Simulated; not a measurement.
# O3LaV, PBE +U: a self-consistent calculation at fixed positions

Program: an electronic-structure code (development build), plane waves with its own PAW datasets. The cell is a slab in vacuum. It was generated, and needn't be a real material.

## Input

Lengths are in Å, energies in eV and positions fractional. Keys for the starting density, mixing and convergence are left out.

```yaml
crystal:
  lattice:
    - [4.005035, 0.0, 0.0]
    - [-0.041402, -5.614345, 0.0]
    - [0.0, 0.0, 18.43807713]
  atoms:
    - { symbol: O, position: [0.002397, 0.89646, 0.53899748] }
    - { symbol: O, position: [0.498612, 0.641706, 0.46100252] }
    - { symbol: O, position: [0.48448, 0.113339, 0.46463326] }
    - { symbol: La, position: [0.975108, 0.363017, 0.53763256] }
    - { symbol: V, position: [0.508833, 0.873439, 0.53466583], spin: 2.0 }
kpoints:
  mp_grid: { grid: [5, 3, 1], shift: [0.0, 0.0, 0.0] }
magnetization:
  spin_polarized: true
scf:
  occupations: { method: gaussian, width: 0.1859 }
hamiltonian:
  pseudopotentials: { kind: paw }
  xc: pbe
  hubbard:
    sites: [{ species: V, l: d, u_eff: 1.44 }]
    projectors: all-electron-ortho-atomic
efield:
  axis: 3
  dipole_correction: true
basis:
  ecutwfc: 420
```

## Result

- Free energy: -10864.2566 eV per cell, -2172.8513 eV per atom (its zero depends on the PAW datasets)
- Energy extrapolated to zero smearing: -10864.2411 eV per cell
- Valence electrons: 42
- k-points at the start of the run: 8
- Spin: collinear
- Total spin moment of the cell: about 2.0 μB

Electrons near each atom are the smooth valence density's integral over a sphere (radii in Å: O 0.95, La 1.40, V 1.40). The spheres may overlap, only waves up to 11 Å⁻¹ are summed, and the values aren't ionic charges. The spin moments are the program's own, from other spheres that don't overlap.

| Atom | Electrons | Spin moment, μB |
|---|---|---|
| O 1 | 5.61 | -0.04 |
| O 2 | 5.46 | -0.09 |
| O 3 | 5.50 | -0.04 |
| La 4 | 8.03 | 0.15 |
| V 5 | 12.74 | 0.90 |

Eigenvalues of the Hubbard occupation matrices (spin up; spin down):

- V 5 3d: 0.27 0.34 0.39 0.47 0.87; 0.13 0.17 0.17 0.27 0.30

Long-wave Fourier components of the smooth valence density, as its integral over the cell times exp(-iG·r), in electrons:

| h k l | d, Å | Re | Im |
|---|---|---|---|
| 0 0 1 | 18.438 | -40.2 | 3.80 |
| 0 0 2 | 9.219 | 35.2 | -6.81 |
| 0 0 3 | 6.146 | -28.0 | 8.62 |
| 0 1 0 | 5.614 | 7.97 | 6.17 |
| 0 1 1 | 5.371 | -8.69 | -4.50 |
| 0 1 -1 | 5.371 | -6.85 | -7.51 |
| 0 1 2 | 4.795 | 9.02 | 2.60 |
| 0 1 -2 | 4.795 | 5.32 | 8.44 |
| 0 0 4 | 4.609 | 19.9 | -9.24 |
| 0 1 3 | 4.145 | -8.96 | -0.58 |
| 0 1 -3 | 4.145 | -3.45 | -8.84 |
| 1 0 0 | 4.005 | -9.23 | 0.80 |
| 1 0 1 | 3.914 | 8.57 | 2.04 |
| 1 0 -1 | 3.914 | 9.37 | -3.57 |

This state isn't known to be the ground state.
